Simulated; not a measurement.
# Ce2B4Rh4, a composed functional +U: a self-consistent calculation at fixed positions

Program: an electronic-structure code (development build), plane waves with its own PAW datasets. The cell is a known structure type with other elements put in, then strained and with its atoms displaced. It was generated, and needn't be a real material.

## Input

Lengths are in Å, energies in eV and positions fractional. Keys for the starting density, mixing and convergence are left out.

```yaml
crystal:
  lattice:
    - [-0.107193, 4.776344, 3.047204]
    - [0.013478, -4.820286, 3.116823]
    - [5.596591, -0.047284, -3.167228]
  atoms:
    - { symbol: Ce, position: [0.01844, 0.010158, 0.006758] }
    - { symbol: Ce, position: [0.750325, 0.246089, 0.480986] }
    - { symbol: B, position: [0.30372, 0.672796, 0.988981] }
    - { symbol: B, position: [0.686565, 0.315744, 0.983887] }
    - { symbol: B, position: [0.415688, 0.564191, 0.48235] }
    - { symbol: B, position: [0.057278, 0.903734, 0.49466] }
    - { symbol: Rh, position: [0.373687, 0.370528, 0.734742] }
    - { symbol: Rh, position: [0.6487, 0.648081, 0.270399] }
    - { symbol: Rh, position: [0.379356, 0.884639, 0.773367] }
    - { symbol: Rh, position: [0.128604, 0.630554, 0.230363] }
kpoints:
  mp_grid: { grid: [4, 4, 3], shift: [0.0, 0.0, 0.0] }
magnetization:
  spin_polarized: false
scf:
  occupations: { method: methfessel_paxton, width: 0.023 }
hamiltonian:
  pseudopotentials: { kind: paw }
  xc: { exchange: { b88: 0.81, pbe: 0.19 }, correlation: lda }
  hubbard:
    projectors: all-electron-ortho-atomic
    sites: [{ species: Ce, l: f, u: 7.33, j: 0.5 }]
basis:
  ecutwfc: 420
```

## Result

- Free energy: -39833.6274 eV per cell, -3983.3627 eV per atom (its zero depends on the PAW datasets)
- Energy extrapolated to zero smearing: -39833.6275 eV per cell
- Valence electrons: 104
- k-points at the start of the run: 26
- Spin: not polarised

Electrons near each atom are the smooth valence density's integral over a sphere (radii in Å: Ce 1.40, B 1.15, Rh 1.40). The spheres may overlap, only waves up to 11 Å⁻¹ are summed, and the values aren't ionic charges.

| Atom | Electrons |
|---|---|
| Ce 1 | 9.27 |
| Ce 2 | 9.27 |
| B 3 | 2.86 |
| B 4 | 2.83 |
| B 5 | 2.75 |
| B 6 | 2.98 |
| Rh 7 | 16.43 |
| Rh 8 | 16.60 |
| Rh 9 | 16.55 |
| Rh 10 | 16.61 |

Eigenvalues of the Hubbard occupation matrices (for one spin):

- Ce 1 4f: 0.00 0.00 0.01 0.01 0.01 0.01 0.52
- Ce 2 4f: 0.00 0.00 0.01 0.01 0.01 0.01 0.52

Long-wave Fourier components of the smooth valence density, as its integral over the cell times exp(-iG·r), in electrons:

| h k l | d, Å | Re | Im |
|---|---|---|---|
| 0 0 1 | 5.546 | 0.73 | -1.35 |
| 1 -1 0 | 4.797 | -0.44 | -1.21 |
| 0 1 -1 | 4.746 | -13.2 | -11.0 |
| 1 0 -1 | 4.742 | -13.6 | 11.5 |
| 0 1 0 | 4.701 | -11.2 | 14.3 |
| 1 0 0 | 4.602 | -12.2 | -13.4 |
| 1 -1 -1 | 3.675 | 0.67 | -0.67 |
| 1 -1 1 | 3.583 | 1.74 | -0.27 |
| 1 1 -1 | 3.081 | 0.05 | -1.72 |
| 1 0 -2 | 3.061 | 22.5 | 22.0 |
| 0 1 -2 | 3.035 | 19.4 | -22.0 |
| 0 1 1 | 3.000 | 21.9 | 18.6 |
| 1 0 1 | 2.949 | 20.6 | -22.5 |
| 0 0 2 | 2.773 | -25.9 | 2.51 |

This state isn't known to be the ground state.
